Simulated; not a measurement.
# Pb2Tl4Ti2S8, r2SCAN: a self-consistent calculation at fixed positions

Program: an electronic-structure code (development build), plane waves with its own PAW datasets. The cell is a known structure type with other elements put in, at an estimated volume. It was generated, and needn't be a real material.

## Input

Lengths are in Å, energies in eV and positions fractional. Keys for the starting density, mixing and convergence are left out.

```yaml
crystal:
  lattice:
    - [0.0, 8.11083766, 0.0]
    - [7.63044725, -4.05541883, 0.0]
    - [2.18063459, 0.0, -6.29977254]
  atoms:
    - { symbol: Pb, position: [0.62385, 0.0, 0.75] }
    - { symbol: Pb, position: [0.37615, 0.0, 0.25] }
    - { symbol: Tl, position: [0.62381, 0.4984, 0.76771] }
    - { symbol: Tl, position: [0.12541, 0.5016, 0.73229] }
    - { symbol: Tl, position: [0.37619, 0.5016, 0.23229] }
    - { symbol: Tl, position: [0.87459, 0.4984, 0.26771] }
    - { symbol: Ti, position: [0.1226, 0.0, 0.75] }
    - { symbol: Ti, position: [0.8774, 0.0, 0.25] }
    - { symbol: S, position: [0.2008, 0.1932, 0.9984] }
    - { symbol: S, position: [0.0076, 0.8068, 0.5016] }
    - { symbol: S, position: [0.7992, 0.8068, 0.0016] }
    - { symbol: S, position: [0.9924, 0.1932, 0.4984] }
    - { symbol: S, position: [0.4457, 0.2132, 0.5359] }
    - { symbol: S, position: [0.2325, 0.7868, 0.9641] }
    - { symbol: S, position: [0.5543, 0.7868, 0.4641] }
    - { symbol: S, position: [0.7675, 0.2132, 0.0359] }
kpoints:
  mp_grid: { grid: [3, 3, 3], shift: [0.0, 0.0, 0.0] }
magnetization:
  spin_polarized: false
scf:
  occupations: { method: fermi_dirac }
  lower_state_search: "off"
hamiltonian:
  pseudopotentials: { kind: paw }
  xc: r2scan
basis:
  ecutwfc: 500
```

## Result

- Free energy: -81945.6557 eV per cell, -5121.6035 eV per atom (its zero depends on the PAW datasets)
- Energy extrapolated to zero smearing: -81945.6513 eV per cell
- Valence electrons: 152
- k-points at the start of the run: 10
- Spin: not polarised

Electrons near each atom are the smooth valence density's integral over a sphere (radii in Å: Pb 1.40, Tl 1.40, Ti 1.40, S 1.32). The spheres may overlap, only waves up to 11 Å⁻¹ are summed, and the values aren't ionic charges.

| Atom | Electrons |
|---|---|
| Pb 1 | 11.89 |
| Pb 2 | 11.89 |
| Tl 3 | 11.18 |
| Tl 4 | 11.18 |
| Tl 5 | 11.18 |
| Tl 6 | 11.18 |
| Ti 7 | 10.65 |
| Ti 8 | 10.65 |
| S 9 | 5.32 |
| S 10 | 5.32 |
| S 11 | 5.32 |
| S 12 | 5.32 |
| S 13 | 5.30 |
| S 14 | 5.30 |
| S 15 | 5.30 |
| S 16 | 5.30 |

Long-wave Fourier components of the smooth valence density, as its integral over the cell times exp(-iG·r), in electrons:

| h k l | d, Å | Re | Im |
|---|---|---|---|
| 0 1 0 | 7.211 | 12.5 | 0.00 |
| 1 0 0 | 7.069 | 2.73 | 0.00 |
| 1 -1 0 | 7.069 | 2.73 | 0.00 |
| 1 0 1 | 5.130 | 1.09 | 0.00 |
| 1 -1 -1 | 5.130 | -1.09 | 0.00 |
| 1 0 -1 | 4.368 | -1.46 | 0.00 |
| 1 -1 1 | 4.368 | 1.46 | 0.00 |
| 1 1 0 | 4.135 | -0.31 | 0.00 |
| 1 -2 0 | 4.135 | -0.31 | 0.00 |
| 2 -1 0 | 4.055 | -2.20 | 0.00 |
| 1 1 1 | 4.014 | 2.37 | 0.00 |
| 1 -2 -1 | 4.014 | -2.37 | 0.00 |
| 0 2 0 | 3.605 | 43.7 | 0.00 |
| 2 0 0 | 3.535 | 0.71 | 0.00 |

This state isn't known to be the ground state.
